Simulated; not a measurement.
# LaP, a composed functional: a self-consistent calculation at fixed positions

Program: an electronic-structure code (development build), plane waves with its own PAW datasets. The cell is a known structure type with other elements put in, at an estimated volume. It was generated, and needn't be a real material.

## Input

Lengths are in Å, energies in eV and positions fractional. Keys for the starting density, mixing and convergence are left out.

```yaml
crystal:
  lattice:
    - [0.0, 2.904171, 2.904171]
    - [2.904171, 0.0, 2.904171]
    - [2.904171, 2.904171, 0.0]
  atoms:
    - { symbol: La, position: [0.0, 0.0, 0.0] }
    - { symbol: P, position: [0.5, 0.5, 0.5] }
kpoints:
  mp_grid: { grid: [5, 5, 5], shift: [0.0, 0.0, 0.0] }
magnetization:
  spin_polarized: false
scf:
  occupations: { method: fermi_dirac }
  lower_state_search: "off"
hamiltonian:
  pseudopotentials: { kind: paw }
  xc:
    exchange: { pbe: { weight: 1.0, kappa: 0.655, mu: 0.1406 } }
    correlation: { pbe: { weight: 1.0, beta: 0.0524 } }
basis:
  ecutwfc: 420
```

## Result

- Free energy: -6918.9916 eV per cell, -3459.4958 eV per atom (its zero depends on the PAW datasets)
- Energy extrapolated to zero smearing: -6918.9814 eV per cell
- Valence electrons: 16
- k-points at the start of the run: 10
- Spin: not polarised

Electrons near each atom are the smooth valence density's integral over a sphere (radii in Å: La 1.40, P 1.39). The spheres may overlap, only waves up to 11 Å⁻¹ are summed, and the values aren't ionic charges.

| Atom | Electrons |
|---|---|
| La 1 | 8.29 |
| P 2 | 4.63 |

Long-wave Fourier components of the smooth valence density, as its integral over the cell times exp(-iG·r), in electrons:

| h k l | d, Å | Re | Im |
|---|---|---|---|
| 0 0 1 | 3.353 | 2.48 | 0.00 |
| 0 1 0 | 3.353 | 2.48 | 0.00 |
| 1 0 0 | 3.353 | 2.48 | 0.00 |
| 1 1 1 | 3.353 | 2.48 | 0.00 |
| 0 1 1 | 2.904 | 5.50 | 0.00 |
| 1 0 1 | 2.904 | 5.50 | 0.00 |
| 1 1 0 | 2.904 | 5.50 | 0.00 |
| 0 1 -1 | 2.054 | 1.93 | 0.00 |
| 1 0 -1 | 2.054 | 1.93 | 0.00 |
| 1 1 2 | 2.054 | 1.93 | 0.00 |
| 1 2 1 | 2.054 | 1.93 | 0.00 |
| 1 -1 0 | 2.054 | 1.93 | 0.00 |
| 2 1 1 | 2.054 | 1.93 | 0.00 |
| 0 1 2 | 1.751 | 0.79 | 0.00 |

This state isn't known to be the ground state.
